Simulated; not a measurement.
# B5W2, a composed functional: a self-consistent calculation at fixed positions

Program: an electronic-structure code (development build), plane waves with its own PAW datasets. The cell matches entry 1511558 of the Crystallography Open Database, at 1.001 times its volume per atom.

## Input

Lengths are in Å, energies in eV and positions fractional. Keys for the starting density, mixing and convergence are left out.

```yaml
crystal:
  lattice:
    - [1.50596734, 0.86946982, 6.97883571]
    - [-1.50596734, 0.86946982, 6.97883571]
    - [0.0, -1.73893964, 6.97883571]
  atoms:
    - { symbol: B, position: [0.186, 0.186, 0.186] }
    - { symbol: B, position: [0.814, 0.814, 0.814] }
    - { symbol: B, position: [0.333, 0.333, 0.333] }
    - { symbol: B, position: [0.667, 0.667, 0.667] }
    - { symbol: B, position: [0.5, 0.5, 0.5] }
    - { symbol: W, position: [0.075, 0.075, 0.075] }
    - { symbol: W, position: [0.925, 0.925, 0.925] }
kpoints:
  mp_grid: { grid: [7, 7, 7], shift: [0.5, 0.5, 0.5] }
magnetization:
  spin_polarized: false
scf:
  occupations: { method: gaussian, width: 0.1547 }
  lower_state_search: "off"
hamiltonian:
  pseudopotentials: { kind: paw }
  xc:
    exchange: { pbe: { weight: 1.0, kappa: 1.051, mu: 0.2319 } }
    correlation: pbesol
basis:
  ecutwfc: 420
```

## Result

- Free energy: -21632.0560 eV per cell, -3090.2937 eV per atom (its zero depends on the PAW datasets)
- Energy extrapolated to zero smearing: -21632.0471 eV per cell
- Valence electrons: 43
- k-points at the start of the run: 44
- Spin: not polarised

Electrons near each atom are the smooth valence density's integral over a sphere (radii in Å: B 1.15, W 1.40). The spheres may overlap, only waves up to 11 Å⁻¹ are summed, and the values aren't ionic charges.

| Atom | Electrons |
|---|---|
| B 1 | 3.79 |
| B 2 | 3.79 |
| B 3 | 3.73 |
| B 4 | 3.73 |
| B 5 | 3.74 |
| W 6 | 13.06 |
| W 7 | 13.06 |

Long-wave Fourier components of the smooth valence density, as its integral over the cell times exp(-iG·r), in electrons:

| h k l | d, Å | Re | Im |
|---|---|---|---|
| 1 1 1 | 6.979 | 1.62 | 0.00 |
| 2 2 2 | 3.489 | -8.73 | 0.00 |
| 0 0 1 | 2.588 | 9.55 | 0.00 |
| 0 1 0 | 2.588 | 9.55 | 0.00 |
| 1 0 0 | 2.588 | 9.55 | 0.00 |
| 0 1 1 | 2.531 | 5.41 | 0.00 |
| 1 0 1 | 2.531 | 5.41 | 0.00 |
| 1 1 0 | 2.531 | 5.41 | 0.00 |
| 1 1 2 | 2.335 | -3.30 | 0.00 |
| 1 2 1 | 2.335 | -3.30 | 0.00 |
| 2 1 1 | 2.335 | -3.30 | 0.00 |
| 3 3 3 | 2.326 | -4.59 | 0.00 |
| 1 2 2 | 2.214 | -6.90 | 0.00 |
| 2 1 2 | 2.214 | -6.90 | 0.00 |

This state isn't known to be the ground state.
